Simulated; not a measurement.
# SnLuPd2, r2SCAN: a self-consistent calculation at fixed positions

Program: an electronic-structure code (development build), plane waves with its own PAW datasets. The cell is a known structure type with other elements put in, then strained and with its atoms displaced. It was generated, and needn't be a real material.

## Input

Lengths are in Å, energies in eV and positions fractional. Keys for the starting density, mixing and convergence are left out.

```yaml
crystal:
  lattice:
    - [0.012984, 3.300616, 3.29313]
    - [3.244761, -0.002956, 3.309069]
    - [3.214188, 3.285983, 0.027617]
  atoms:
    - { symbol: Sn, position: [0.502593, 0.533697, 0.515035] }
    - { symbol: Lu, position: [0.017365, 0.997493, 0.033534] }
    - { symbol: Pd, position: [0.248547, 0.223547, 0.244595] }
    - { symbol: Pd, position: [0.705027, 0.758866, 0.786103] }
kpoints:
  mp_grid: { grid: [5, 5, 5], shift: [0.0, 0.5, 0.5] }
magnetization:
  spin_polarized: false
scf:
  occupations: { method: fermi_dirac }
  lower_state_search: "off"
hamiltonian:
  pseudopotentials: { kind: paw }
  xc: r2scan
basis:
  ecutwfc: 500
```

## Result

- Free energy: -34756.8470 eV per cell, -8689.2118 eV per atom (its zero depends on the PAW datasets)
- Energy extrapolated to zero smearing: -34756.8200 eV per cell
- Valence electrons: 75
- k-points at the start of the run: 63
- Spin: not polarised

Electrons near each atom are the smooth valence density's integral over a sphere (radii in Å: Sn 1.40, Lu 1.40, Pd 1.40). The spheres may overlap, only waves up to 11 Å⁻¹ are summed, and the values aren't ionic charges.

| Atom | Electrons |
|---|---|
| Sn 1 | 12.47 |
| Lu 2 | 23.12 |
| Pd 3 | 17.57 |
| Pd 4 | 17.55 |

Long-wave Fourier components of the smooth valence density, as its integral over the cell times exp(-iG·r), in electrons:

| h k l | d, Å | Re | Im |
|---|---|---|---|
| 0 1 0 | 3.793 | 12.9 | 2.52 |
| 1 1 1 | 3.788 | 6.40 | -3.04 |
| 1 0 0 | 3.768 | 5.81 | -2.50 |
| 0 0 1 | 3.745 | 12.7 | -3.46 |
| 1 0 1 | 3.295 | 0.91 | -7.95 |
| 1 1 0 | 3.287 | 2.07 | -8.73 |
| 0 1 1 | 3.223 | 1.87 | -5.12 |
| 2 1 1 | 2.331 | 36.7 | -3.32 |
| 0 1 -1 | 2.323 | 38.2 | 5.25 |
| 1 2 1 | 2.317 | 36.6 | -4.41 |
| 1 -1 0 | 2.310 | 37.7 | 1.01 |
| 1 1 2 | 2.298 | 35.5 | -9.35 |
| 1 0 -1 | 2.286 | 36.9 | 6.05 |
| 2 2 1 | 1.987 | 8.17 | -1.75 |

This state isn't known to be the ground state.
